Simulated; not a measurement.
# Au6, r2SCAN: a self-consistent calculation at fixed positions

Program: an electronic-structure code (development build), plane waves with its own PAW datasets. The cell is a known structure type with other elements put in, at an estimated volume. It was generated, and needn't be a real material.

## Input

Lengths are in Å, energies in eV and positions fractional. Keys for the starting density, mixing and convergence are left out.

```yaml
crystal:
  lattice:
    - [4.033743, 0.0, 0.0]
    - [-2.016871, 3.493328, 0.0]
    - [0.0, 0.0, 6.87691]
  atoms:
    - { symbol: Au, position: [0.0, 0.0, 0.25] }
    - { symbol: Au, position: [0.0, 0.0, 0.75] }
    - { symbol: Au, position: [0.6667, 0.3333, 0.0] }
    - { symbol: Au, position: [0.3333, 0.6667, 0.25] }
    - { symbol: Au, position: [0.3334, 0.6667, 0.75] }
    - { symbol: Au, position: [0.6667, 0.3333, 0.5] }
kpoints:
  mp_grid: { grid: [5, 5, 3], shift: [0.0, 0.0, 0.0] }
magnetization:
  spin_polarized: false
scf:
  occupations: { method: tetrahedron }
  lower_state_search: "off"
hamiltonian:
  pseudopotentials: { kind: paw }
  xc: r2scan
basis:
  ecutwfc: 500
```

## Result

- Free energy: -78975.4279 eV per cell, -13162.5713 eV per atom (its zero depends on the PAW datasets)
- Valence electrons: 114
- k-points at the start of the run: 26
- Spin: not polarised

Electrons near each atom are the smooth valence density's integral over a sphere (radii in Å: Au 1.40). The spheres may overlap, only waves up to 11 Å⁻¹ are summed, and the values aren't ionic charges.

| Atom | Electrons |
|---|---|
| Au 1 | 18.54 |
| Au 2 | 18.54 |
| Au 3 | 17.91 |
| Au 4 | 18.54 |
| Au 5 | 18.54 |
| Au 6 | 17.91 |

Long-wave Fourier components of the smooth valence density, as its integral over the cell times exp(-iG·r), in electrons:

| h k l | d, Å | Re | Im |
|---|---|---|---|
| 0 0 2 | 3.438 | -26.0 | 0.00 |
| 0 1 2 | 2.450 | -19.0 | -32.9 |
| 0 1 -2 | 2.450 | -19.0 | -32.9 |
| 1 0 2 | 2.450 | -19.0 | 32.9 |
| 1 0 -2 | 2.450 | -19.0 | 32.9 |
| 1 -1 2 | 2.450 | -19.0 | -32.9 |
| 1 -1 -2 | 2.450 | -19.0 | -32.9 |
| 1 1 0 | 2.017 | 43.2 | 0.00 |
| 1 -2 0 | 2.017 | 43.2 | -0.01 |
| 2 -1 0 | 2.017 | 43.2 | -0.01 |
| 0 2 0 | 1.747 | -0.05 | 0.07 |
| 2 0 0 | 1.747 | -0.04 | -0.07 |
| 2 -2 0 | 1.747 | -0.03 | 0.08 |
| 1 1 2 | 1.740 | -10.9 | 0.00 |

This state isn't known to be the ground state.
